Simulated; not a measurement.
# Fe9Tm3, r2SCAN: a self-consistent calculation at fixed positions

Program: an electronic-structure code (development build), plane waves with its own PAW datasets. The cell is a known structure type with other elements put in, at an estimated volume. It was generated, and needn't be a real material.

## Input

Lengths are in Å, energies in eV and positions fractional. Keys for the starting density, mixing and convergence are left out.

```yaml
crystal:
  lattice:
    - [5.01939711, 0.0, 0.0]
    - [-2.50969806, 4.34692547, 0.0]
    - [-2.50969806, 1.44897549, 8.0316928]
  atoms:
    - { symbol: Fe, position: [0.5, 0.5, 0.5] }
    - { symbol: Fe, position: [0.579, 0.421, 0.237] }
    - { symbol: Fe, position: [0.579, 0.921, 0.237] }
    - { symbol: Fe, position: [0.079, 0.421, 0.237] }
    - { symbol: Fe, position: [0.421, 0.579, 0.763] }
    - { symbol: Fe, position: [0.921, 0.579, 0.763] }
    - { symbol: Fe, position: [0.421, 0.079, 0.763] }
    - { symbol: Tm, position: [0.0, 0.0, 0.0] }
    - { symbol: Tm, position: [0.143, 0.857, 0.429] }
    - { symbol: Tm, position: [0.857, 0.143, 0.571] }
    - { symbol: Fe, position: [0.333, 0.667, 0.999] }
    - { symbol: Fe, position: [0.667, 0.333, 0.001] }
kpoints:
  mp_grid: { grid: [4, 4, 3], shift: [0.0, 0.0, 0.0] }
magnetization:
  spin_polarized: false
scf:
  occupations: { method: gaussian, width: 0.0128 }
hamiltonian:
  pseudopotentials: { kind: paw }
  xc: r2scan
basis:
  ecutwfc: 500
```

## Result

- Free energy: -79130.0468 eV per cell, -6594.1706 eV per atom (its zero depends on the PAW datasets)
- Energy extrapolated to zero smearing: -79130.0446 eV per cell
- Valence electrons: 213
- k-points at the start of the run: 26 (the crystal's symmetry wasn't imposed)
- Spin: not polarised

Electrons near each atom are the smooth valence density's integral over a sphere (radii in Å: Fe 1.40, Tm 1.40). The spheres may overlap, only waves up to 11 Å⁻¹ are summed, and the values aren't ionic charges.

| Atom | Electrons |
|---|---|
| Fe 1 | 15.80 |
| Fe 2 | 15.94 |
| Fe 3 | 15.94 |
| Fe 4 | 15.94 |
| Fe 5 | 15.94 |
| Fe 6 | 15.94 |
| Fe 7 | 15.94 |
| Tm 8 | 20.95 |
| Tm 9 | 21.03 |
| Tm 10 | 21.03 |
| Fe 11 | 16.02 |
| Fe 12 | 16.02 |

Long-wave Fourier components of the smooth valence density, as its integral over the cell times exp(-iG·r), in electrons:

| h k l | d, Å | Re | Im |
|---|---|---|---|
| 0 0 1 | 8.032 | 5.28 | 0.00 |
| 1 0 0 | 4.278 | -8.60 | 0.00 |
| 0 1 0 | 4.278 | -8.61 | 0.00 |
| 1 -1 -1 | 4.278 | -8.61 | 0.00 |
| 1 0 -1 | 4.089 | -4.44 | 0.00 |
| 0 1 1 | 4.089 | -4.45 | 0.00 |
| 1 -1 0 | 4.089 | -4.44 | 0.00 |
| 0 0 2 | 4.016 | 2.61 | 0.00 |
| 1 0 1 | 3.525 | -3.47 | 0.00 |
| 0 1 -1 | 3.525 | -3.47 | 0.00 |
| 1 -1 -2 | 3.525 | -3.47 | 0.00 |
| 0 1 2 | 3.228 | 4.01 | 0.00 |
| 1 0 -2 | 3.228 | 4.01 | 0.00 |
| 1 -1 1 | 3.228 | 4.01 | 0.00 |

This state isn't known to be the ground state.
